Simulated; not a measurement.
# Te4O8, PBE: a self-consistent calculation at fixed positions

Program: an electronic-structure code (development build), plane waves with its own PAW datasets. The cell matches entry 1537586 of the Crystallography Open Database, at 1.016 times its volume per atom.

## Input

Lengths are in Å, energies in eV and positions fractional. Keys for the starting density, mixing and convergence are left out.

```yaml
crystal:
  lattice:
    - [4.83852, 0.0, 0.0]
    - [0.0, 4.83852, 0.0]
    - [0.0, 0.0, 7.657354]
  atoms:
    - { symbol: Te, position: [0.0279, 0.0279, 0.0] }
    - { symbol: Te, position: [0.4721, 0.5279, 0.25] }
    - { symbol: Te, position: [0.9721, 0.9721, 0.5] }
    - { symbol: Te, position: [0.5279, 0.4721, 0.75] }
    - { symbol: O, position: [0.145, 0.262, 0.187] }
    - { symbol: O, position: [0.238, 0.645, 0.437] }
    - { symbol: O, position: [0.855, 0.738, 0.687] }
    - { symbol: O, position: [0.762, 0.355, 0.937] }
    - { symbol: O, position: [0.645, 0.238, 0.563] }
    - { symbol: O, position: [0.738, 0.855, 0.313] }
    - { symbol: O, position: [0.355, 0.762, 0.063] }
    - { symbol: O, position: [0.262, 0.145, 0.813] }
kpoints:
  mp_grid: { grid: [4, 4, 3], shift: [0.0, 0.0, 0.5] }
magnetization:
  spin_polarized: false
scf:
  occupations: { method: fermi_dirac }
  lower_state_search: "off"
hamiltonian:
  pseudopotentials: { kind: paw }
  xc: pbe
basis:
  ecutwfc: 420
```

## Result

- Free energy: -32451.1003 eV per cell, -2704.2584 eV per atom (its zero depends on the PAW datasets)
- Energy extrapolated to zero smearing: -32451.1003 eV per cell
- Valence electrons: 112
- k-points at the start of the run: 12
- Spin: not polarised

Electrons near each atom are the smooth valence density's integral over a sphere (radii in Å: Te 1.40, O 0.95). The spheres may overlap, only waves up to 11 Å⁻¹ are summed, and the values aren't ionic charges.

| Atom | Electrons |
|---|---|
| Te 1 | 14.43 |
| Te 2 | 14.43 |
| Te 3 | 14.43 |
| Te 4 | 14.43 |
| O 5 | 5.74 |
| O 6 | 5.74 |
| O 7 | 5.74 |
| O 8 | 5.74 |
| O 9 | 5.74 |
| O 10 | 5.74 |
| O 11 | 5.74 |
| O 12 | 5.74 |

Long-wave Fourier components of the smooth valence density, as its integral over the cell times exp(-iG·r), in electrons:

| h k l | d, Å | Re | Im |
|---|---|---|---|
| 0 1 1 | 4.090 | 9.00 | -9.00 |
| 0 1 -1 | 4.090 | -9.00 | -9.00 |
| 1 0 1 | 4.090 | -9.00 | -9.00 |
| 1 0 -1 | 4.090 | 9.00 | -9.00 |
| 1 1 0 | 3.421 | 37.5 | 0.00 |
| 1 -1 0 | 3.421 | 37.5 | 0.00 |
| 1 1 1 | 3.124 | 0.00 | -21.5 |
| 1 1 -1 | 3.124 | 0.00 | -21.5 |
| 1 -1 1 | 3.124 | 21.5 | 0.00 |
| 1 -1 -1 | 3.124 | -21.5 | 0.00 |
| 0 1 2 | 3.002 | 29.5 | 0.00 |
| 0 1 -2 | 3.002 | 29.5 | 0.00 |
| 1 0 2 | 3.002 | 29.5 | 0.00 |
| 1 0 -2 | 3.002 | 29.5 | 0.00 |

This state isn't known to be the ground state.
